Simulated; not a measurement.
# B2YIr3, r2SCAN: a self-consistent calculation at fixed positions

Program: an electronic-structure code (development build), plane waves with its own PAW datasets. The cell is strained, with displaced atoms. It was generated, and needn't be a real material.

## Input

Lengths are in Å, energies in eV and positions fractional. Keys for the starting density, mixing and convergence are left out.

```yaml
crystal:
  lattice:
    - [2.897784, 4.783363, 0.063096]
    - [2.683229, -4.659351, -0.000433]
    - [-0.014635, -0.020479, -3.078653]
  atoms:
    - { symbol: B, position: [0.342379, 0.674078, 0.998437] }
    - { symbol: B, position: [0.661113, 0.316445, 0.0105] }
    - { symbol: "Y", position: [0.00549, 0.032681, 0.016631] }
    - { symbol: Ir, position: [0.502739, 0.997701, 0.517916] }
    - { symbol: Ir, position: [0.003134, 0.501948, 0.509823] }
    - { symbol: Ir, position: [0.507196, 0.506432, 0.511089] }
kpoints:
  mp_grid: { grid: [4, 4, 6], shift: [0.0, 0.5, 0.5] }
magnetization:
  spin_polarized: false
scf:
  occupations: { method: fermi_dirac }
  lower_state_search: "off"
hamiltonian:
  pseudopotentials: { kind: paw }
  xc: r2scan
basis:
  ecutwfc: 500
```

## Result

- Free energy: -40023.3218 eV per cell, -6670.5536 eV per atom (its zero depends on the PAW datasets)
- Energy extrapolated to zero smearing: -40023.2970 eV per cell
- Valence electrons: 68
- k-points at the start of the run: 48
- Spin: not polarised

Electrons near each atom are the smooth valence density's integral over a sphere (radii in Å: B 1.15, Y 1.40, Ir 1.40). The spheres may overlap, only waves up to 11 Å⁻¹ are summed, and the values aren't ionic charges.

| Atom | Electrons |
|---|---|
| B 1 | 3.20 |
| B 2 | 3.16 |
| Y 3 | 8.91 |
| Ir 4 | 16.47 |
| Ir 5 | 16.25 |
| Ir 6 | 16.35 |

Long-wave Fourier components of the smooth valence density, as the integral over the cell of the density times exp(-iG·r), in electrons:

| h k l | d, Å | Re | Im |
|---|---|---|---|
| 1 0 0 | 4.898 | -8.18 | 0.34 |
| 1 -1 0 | 4.718 | -8.12 | 1.90 |
| 0 1 0 | 4.709 | -7.78 | -0.75 |
| 0 0 1 | 3.078 | -22.4 | 1.87 |
| 2 -1 0 | 2.793 | -2.34 | 0.81 |
| 1 1 0 | 2.788 | -2.52 | -1.55 |
| 1 -2 0 | 2.688 | -2.66 | 1.64 |
| 1 0 -1 | 2.630 | 11.8 | 0.97 |
| 1 -1 -1 | 2.593 | 11.6 | 1.80 |
| 0 1 -1 | 2.584 | 12.0 | -0.89 |
| 1 0 1 | 2.583 | 11.5 | -1.95 |
| 0 1 1 | 2.569 | 11.4 | -2.01 |
| 1 -1 1 | 2.563 | 11.4 | -0.82 |
| 2 0 0 | 2.449 | 26.7 | -1.53 |

This state isn't known to be the ground state.
